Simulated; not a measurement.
# Ru2TmB2, PBE: a self-consistent calculation at fixed positions

Program: an electronic-structure code (development build), plane waves with its own PAW datasets. The cell is a crystal's, with a point defect. It was generated, and needn't be a real material.

## Input

Lengths are in Å, energies in eV and positions fractional. Keys for the starting density, mixing and convergence are left out.

```yaml
crystal:
  lattice:
    - [2.679446, 4.587007, -0.017062]
    - [-2.826341, 4.671818, -0.014522]
    - [-0.001401, -0.010058, 3.029512]
  atoms:
    - { symbol: Ru, position: [0.465317, 0.019731, 0.559577] }
    - { symbol: Ru, position: [0.004287, 0.513513, 0.458701] }
    - { symbol: Tm, position: [0.019506, 0.995472, 0.969827] }
    - { symbol: B, position: [0.316584, 0.335025, 0.995621] }
    - { symbol: B, position: [0.689407, 0.696484, 0.036473] }
kpoints:
  mp_grid: { grid: [4, 4, 6], shift: [0.0, 0.5, 0.5] }
magnetization:
  spin_polarized: false
scf:
  occupations: { method: fermi_dirac }
  lower_state_search: "off"
hamiltonian:
  pseudopotentials: { kind: paw }
  xc: pbe
basis:
  ecutwfc: 420
```

## Result

- Free energy: -24980.5880 eV per cell, -4996.1176 eV per atom (its zero depends on the PAW datasets)
- Energy extrapolated to zero smearing: -24980.3726 eV per cell
- Valence electrons: 61
- k-points at the start of the run: 48
- Spin: not polarised

Electrons near each atom are the smooth valence density's integral over a sphere (radii in Å: Ru 1.40, Tm 1.40, B 1.15). The spheres may overlap, only waves up to 11 Å⁻¹ are summed, and the values aren't ionic charges.

| Atom | Electrons |
|---|---|
| Ru 1 | 15.55 |
| Ru 2 | 15.66 |
| Tm 3 | 20.97 |
| B 4 | 3.03 |
| B 5 | 2.98 |

Long-wave Fourier components of the smooth valence density, as the integral over the cell of the density times exp(-iG·r), in electrons:

| h k l | d, Å | Re | Im |
|---|---|---|---|
| 0 1 0 | 4.797 | 17.4 | 0.24 |
| 1 0 0 | 4.667 | 17.6 | -5.46 |
| 1 1 0 | 4.628 | -9.34 | -1.24 |
| 0 0 1 | 3.030 | -0.31 | 3.77 |
| 1 -1 0 | 2.752 | -0.06 | -5.61 |
| 1 2 0 | 2.728 | 16.6 | -2.85 |
| 2 1 0 | 2.656 | 15.8 | 0.38 |
| 0 1 -1 | 2.564 | 12.9 | -7.23 |
| 0 1 1 | 2.558 | 14.3 | 8.65 |
| 1 0 -1 | 2.546 | 11.6 | 2.51 |
| 1 1 -1 | 2.542 | 27.2 | -3.24 |
| 1 0 1 | 2.536 | 13.9 | -2.23 |
| 1 1 1 | 2.527 | 28.2 | 0.65 |
| 0 2 0 | 2.398 | 27.2 | -2.16 |

This state isn't known to be the ground state. Spin polarisation was switched off, and a magnetic state may lie much lower.
